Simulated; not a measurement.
# Ti4Al4, LDA with spin-orbit coupling: a self-consistent calculation at fixed positions

Program: an electronic-structure code (development build), plane waves with its own PAW datasets. The cell is strained, with displaced atoms. It was generated, and needn't be a real material.

## Input

Lengths are in Å, energies in eV and positions fractional. Keys for the starting density, mixing and convergence are left out.

```yaml
crystal:
  lattice:
    - [5.520023, 2.777005, -0.001226]
    - [0.006778, 5.540455, -0.001182]
    - [-0.000454, -0.000845, 3.947954]
  atoms:
    - { symbol: Ti, position: [0.013479, 0.993284, 0.997711], spin: 1, spin_axis: [-0.00011, -0.00021, 1.0] }
    - { symbol: Ti, position: [0.004912, 0.492601, 0.99641], spin: 1, spin_axis: [-0.00011, -0.00021, 1.0] }
    - { symbol: Ti, position: [0.49421, 0.258443, 0.005004], spin: 1, spin_axis: [-0.00011, -0.00021, 1.0] }
    - { symbol: Ti, position: [0.491555, 0.758262, 0.999565], spin: 1, spin_axis: [-0.00011, -0.00021, 1.0] }
    - { symbol: Al, position: [0.254983, 0.127442, 0.505677] }
    - { symbol: Al, position: [0.253443, 0.610015, 0.50321] }
    - { symbol: Al, position: [0.752424, 0.367736, 0.492169] }
    - { symbol: Al, position: [0.735232, 0.87593, 0.499701] }
kpoints:
  mp_grid: { grid: [3, 4, 5], shift: [0.0, 0.0, 0.5] }
magnetization:
  noncollinear: true
  spin_orbit: true
scf:
  occupations: { method: methfessel_paxton, width: 0.022 }
hamiltonian:
  pseudopotentials: { kind: paw_fr }
  xc: lda
basis:
  ecutwfc: 420
```

## Result

- Free energy: -11856.1333 eV per cell, -1482.0167 eV per atom (its zero depends on the PAW datasets)
- Energy extrapolated to zero smearing: -11856.1332 eV per cell
- Valence electrons: 60
- k-points at the start of the run: 60
- Spin: spinor wavefunctions
- Total spin moment of the cell: about (0.0, 0.0, 0.4) μB

Electrons near each atom are the smooth valence density's integral over a sphere (radii in Å: Ti 1.40, Al 1.40). The spheres may overlap, only waves up to 11 Å⁻¹ are summed, and the values aren't ionic charges. The spin moments are the program's own, under a smooth weight round each atom that overlaps its neighbours', so an atom can show some of a neighbour's spin and they needn't add up to the total.

| Atom | Electrons | Spin moment (x, y, z), μB |
|---|---|---|
| Ti 1 | 11.12 | 0.00, 0.00, 0.07 |
| Ti 2 | 11.14 | 0.00, 0.00, 0.06 |
| Ti 3 | 11.17 | 0.00, 0.00, 0.07 |
| Ti 4 | 11.16 | 0.00, 0.00, 0.07 |
| Al 5 | 2.51 | 0.00, 0.00, 0.01 |
| Al 6 | 2.46 | 0.00, 0.00, 0.01 |
| Al 7 | 2.41 | 0.00, 0.00, 0.00 |
| Al 8 | 2.41 | 0.00, 0.00, 0.00 |

Long-wave Fourier components of the smooth valence density, as its integral over the cell times exp(-iG·r), in electrons:

| h k l | d, Å | Re | Im |
|---|---|---|---|
| 1 0 0 | 5.517 | -0.29 | -2.11 |
| 1 1 0 | 4.956 | -0.06 | -0.50 |
| 0 1 0 | 4.946 | -0.08 | -0.26 |
| 0 0 1 | 3.948 | 30.6 | 0.08 |
| 1 0 -1 | 3.211 | -0.01 | -2.10 |
| 1 0 1 | 3.210 | 0.17 | -1.07 |
| 1 1 -1 | 3.089 | -0.04 | -0.37 |
| 1 1 1 | 3.087 | 0.46 | -0.57 |
| 0 1 -1 | 3.086 | 0.29 | 0.07 |
| 0 1 1 | 3.085 | -0.26 | 0.03 |
| 2 1 0 | 3.068 | -0.16 | -0.86 |
| 1 -1 0 | 3.061 | -0.18 | -0.25 |
| 1 2 0 | 2.770 | 25.6 | -0.52 |
| 2 0 0 | 2.758 | 25.5 | -0.38 |

This state isn't known to be the ground state.
